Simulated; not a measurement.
# Na5ReO6, r2SCAN: a self-consistent calculation at fixed positions

Program: an electronic-structure code (development build), plane waves with its own PAW datasets. The cell is a slab in vacuum. It was generated, and needn't be a real material.

## Input

Lengths are in Å, energies in eV and positions fractional. Keys for the starting density, mixing and convergence are left out.

```yaml
crystal:
  lattice:
    - [5.606063, 0.0, 0.0]
    - [1.157892, 5.09917, 0.0]
    - [0.0, 0.0, 20.98837454]
  atoms:
    - { symbol: Na, position: [0.049405, 0.55523, 0.44445168] }
    - { symbol: Na, position: [0.132088, 0.090589, 0.51230903] }
    - { symbol: Na, position: [0.518356, 0.816518, 0.4049861] }
    - { symbol: Na, position: [0.674136, 0.842565, 0.55152363] }
    - { symbol: Na, position: [0.622122, 0.322403, 0.47357159] }
    - { symbol: Re, position: [0.20795, 0.595242, 0.58846553] }
    - { symbol: O, position: [0.421111, 0.277568, 0.57103931] }
    - { symbol: O, position: [0.826753, 0.985343, 0.43467751] }
    - { symbol: O, position: [0.035067, 0.948568, 0.5950139] }
    - { symbol: O, position: [0.350758, 0.707358, 0.51623454] }
    - { symbol: O, position: [0.949886, 0.516399, 0.53995634] }
    - { symbol: O, position: [0.229439, 0.180051, 0.41239323] }
kpoints:
  mp_grid: { grid: [4, 4, 1], shift: [0.5, 0.0, 0.0] }
magnetization:
  spin_polarized: false
scf:
  occupations: { method: gaussian, width: 0.0417 }
  lower_state_search: "off"
hamiltonian:
  pseudopotentials: { kind: paw }
  xc: r2scan
efield:
  axis: 3
  dipole_correction: true
basis:
  ecutwfc: 500
```

## Result

- Free energy: -21731.0391 eV per cell, -1810.9199 eV per atom (its zero depends on the PAW datasets)
- Energy extrapolated to zero smearing: -21731.0358 eV per cell
- Valence electrons: 96
- k-points at the start of the run: 8
- Spin: not polarised

Electrons near each atom are the smooth valence density's integral over a sphere (radii in Å: Na 1.40, Re 1.40, O 0.95). The spheres may overlap, only waves up to 11 Å⁻¹ are summed, and the values aren't ionic charges.

| Atom | Electrons |
|---|---|
| Na 1 | 8.64 |
| Na 2 | 8.86 |
| Na 3 | 8.38 |
| Na 4 | 8.58 |
| Na 5 | 8.51 |
| Re 6 | 14.33 |
| O 7 | 5.68 |
| O 8 | 5.49 |
| O 9 | 5.65 |
| O 10 | 5.74 |
| O 11 | 5.72 |
| O 12 | 5.44 |

Long-wave Fourier components of the smooth valence density, as its integral over the cell times exp(-iG·r), in electrons:

| h k l | d, Å | Re | Im |
|---|---|---|---|
| 0 0 1 | 20.988 | -87.1 | 4.26 |
| 0 0 2 | 10.494 | 63.3 | -7.15 |
| 0 0 3 | 6.996 | -32.5 | 8.04 |
| 1 0 0 | 5.467 | 5.03 | -13.7 |
| 1 0 1 | 5.290 | 1.00 | 15.4 |
| 1 0 -1 | 5.290 | -10.3 | 7.37 |
| 0 0 4 | 5.247 | 3.62 | -7.31 |
| 0 1 0 | 5.099 | -0.52 | 8.92 |
| 0 1 1 | 4.955 | -2.35 | -11.6 |
| 0 1 -1 | 4.955 | 4.13 | -2.91 |
| 1 0 2 | 4.848 | -5.72 | -11.4 |
| 1 0 -2 | 4.848 | 13.1 | 0.46 |
| 0 1 2 | 4.586 | 3.92 | 9.76 |
| 0 1 -2 | 4.586 | -7.58 | -3.96 |

This state isn't known to be the ground state.
